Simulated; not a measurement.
# Cr2P2, PBE: a self-consistent calculation at fixed positions

Program: an electronic-structure code (development build), plane waves with its own PAW datasets. The cell is a known structure type with other elements put in, at an estimated volume. It was generated, and needn't be a real material.

## Input

Lengths are in Å, energies in eV and positions fractional. Keys for the starting density, mixing and convergence are left out.

```yaml
crystal:
  lattice:
    - [1.862766, 3.226402, 0.0]
    - [-1.862766, 3.226402, 0.0]
    - [0.0, 0.0, 4.933517]
  atoms:
    - { symbol: Cr, position: [0.0, 0.0, 0.0] }
    - { symbol: Cr, position: [0.0, 0.0, 0.5] }
    - { symbol: P, position: [0.33333, 0.33334, 0.25] }
    - { symbol: P, position: [0.66666, 0.66667, 0.75] }
kpoints:
  mp_grid: { grid: [6, 6, 4], shift: [0.0, 0.0, 0.5] }
magnetization:
  spin_polarized: false
scf:
  occupations: { method: fermi_dirac }
  lower_state_search: "off"
hamiltonian:
  pseudopotentials: { kind: paw }
  xc: pbe
basis:
  ecutwfc: 420
```

## Result

- Free energy: -8267.6409 eV per cell, -2066.9102 eV per atom (its zero depends on the PAW datasets)
- Energy extrapolated to zero smearing: -8267.5484 eV per cell
- Valence electrons: 38
- k-points at the start of the run: 14
- Spin: not polarised

Electrons near each atom are the smooth valence density's integral over a sphere (radii in Å: Cr 1.40, P 1.39). The spheres may overlap, only waves up to 11 Å⁻¹ are summed, and the values aren't ionic charges.

| Atom | Electrons |
|---|---|
| Cr 1 | 13.68 |
| Cr 2 | 13.68 |
| P 3 | 4.68 |
| P 4 | 4.68 |

Long-wave Fourier components of the smooth valence density, as the integral over the cell of the density times exp(-iG·r), in electrons:

| h k l | d, Å | Re | Im |
|---|---|---|---|
| 0 1 0 | 3.226 | 17.6 | 0.00 |
| 1 0 0 | 3.226 | 17.6 | 0.00 |
| 1 1 0 | 3.226 | 17.6 | 0.00 |
| 0 1 1 | 2.700 | -2.29 | 0.00 |
| 0 1 -1 | 2.700 | 2.29 | 0.00 |
| 1 0 1 | 2.700 | -2.29 | 0.00 |
| 1 0 -1 | 2.700 | 2.29 | 0.00 |
| 1 1 1 | 2.700 | 2.29 | 0.00 |
| 1 1 -1 | 2.700 | -2.29 | 0.00 |
| 0 0 2 | 2.467 | 14.0 | 0.00 |
| 0 1 2 | 1.960 | 13.0 | 0.00 |
| 0 1 -2 | 1.960 | 13.0 | 0.00 |
| 1 0 2 | 1.960 | 13.0 | 0.00 |
| 1 0 -2 | 1.960 | 13.0 | 0.00 |

This state isn't known to be the ground state. Spin polarisation was switched off, and a magnetic state may lie much lower.
